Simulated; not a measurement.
# S4Rb2Fe2, r2SCAN +U: a self-consistent calculation at fixed positions

Program: an electronic-structure code (development build), plane waves with its own PAW datasets. The cell is a known structure type with other elements put in, at an estimated volume. It was generated, and needn't be a real material.

## Input

Lengths are in Å, energies in eV and positions fractional. Keys for the starting density, mixing and convergence are left out.

```yaml
crystal:
  lattice:
    - [0.0, 5.52421641, 0.0]
    - [6.02381058, -2.76210821, 0.0]
    - [3.37715743, 0.0, -6.30762835]
  atoms:
    - { symbol: S, position: [0.5357, 0.0714, 0.7101] }
    - { symbol: S, position: [0.4643, 0.9286, 0.2899] }
    - { symbol: Rb, position: [0.1752, 0.3504, 0.3686] }
    - { symbol: Rb, position: [0.8248, 0.6496, 0.6314] }
    - { symbol: Fe, position: [0.2493, 0.0, 0.0] }
    - { symbol: Fe, position: [0.7507, 0.0, 0.0] }
    - { symbol: S, position: [0.1783, 0.3566, 0.9093] }
    - { symbol: S, position: [0.8217, 0.6434, 0.0907] }
kpoints:
  mp_grid: { grid: [4, 4, 3], shift: [0.0, 0.5, 0.0] }
magnetization:
  spin_polarized: false
scf:
  occupations: { method: fermi_dirac }
  lower_state_search: "off"
hamiltonian:
  pseudopotentials: { kind: paw }
  xc: r2scan
  hubbard:
    projectors: all-electron-ortho-atomic
    sites: [{ species: Fe, l: d, u: 4.76, j: 0.71 }]
basis:
  ecutwfc: 500
```

## Result

- Free energy: -19148.0264 eV per cell, -2393.5033 eV per atom (its zero depends on the PAW datasets)
- Energy extrapolated to zero smearing: -19147.9922 eV per cell
- Valence electrons: 74
- k-points at the start of the run: 16
- Spin: not polarised

Electrons near each atom are the smooth valence density's integral over a sphere (radii in Å: S 1.32, Rb 1.40, Fe 1.40). The spheres may overlap, only waves up to 11 Å⁻¹ are summed, and the values aren't ionic charges.

| Atom | Electrons |
|---|---|
| S 1 | 5.25 |
| S 2 | 5.25 |
| Rb 3 | 7.47 |
| Rb 4 | 7.47 |
| Fe 5 | 15.47 |
| Fe 6 | 15.47 |
| S 7 | 5.27 |
| S 8 | 5.27 |

Eigenvalues of the Hubbard occupation matrices (for one spin):

- Fe 5 3d: 0.24 0.25 0.81 0.97 0.99
- Fe 6 3d: 0.24 0.25 0.81 0.97 0.99

Long-wave Fourier components of the smooth valence density, as the integral over the cell of the density times exp(-iG·r), in electrons:

| h k l | d, Å | Re | Im |
|---|---|---|---|
| 0 0 1 | 6.308 | 25.4 | 0.00 |
| 0 1 1 | 5.555 | 26.7 | 0.00 |
| 0 1 0 | 5.311 | 22.7 | 0.00 |
| 1 0 0 | 4.901 | 1.14 | 0.00 |
| 1 -1 0 | 4.901 | 1.14 | 0.00 |
| 1 0 1 | 4.357 | -3.90 | 0.00 |
| 1 -1 -1 | 4.357 | -3.90 | 0.00 |
| 0 1 2 | 3.544 | 29.4 | 0.00 |
| 1 0 -1 | 3.517 | 5.90 | 0.00 |
| 1 -1 1 | 3.517 | 5.90 | 0.00 |
| 0 1 -1 | 3.356 | 23.6 | 0.00 |
| 1 1 1 | 3.237 | -0.75 | 0.00 |
| 1 -2 -1 | 3.237 | -0.75 | 0.00 |
| 0 0 2 | 3.154 | 19.8 | 0.00 |

A later search on this cell and these settings reached a state 41 meV per atom lower, so the state above isn't the ground state. Spin polarisation was switched off, and a magnetic state may lie much lower.
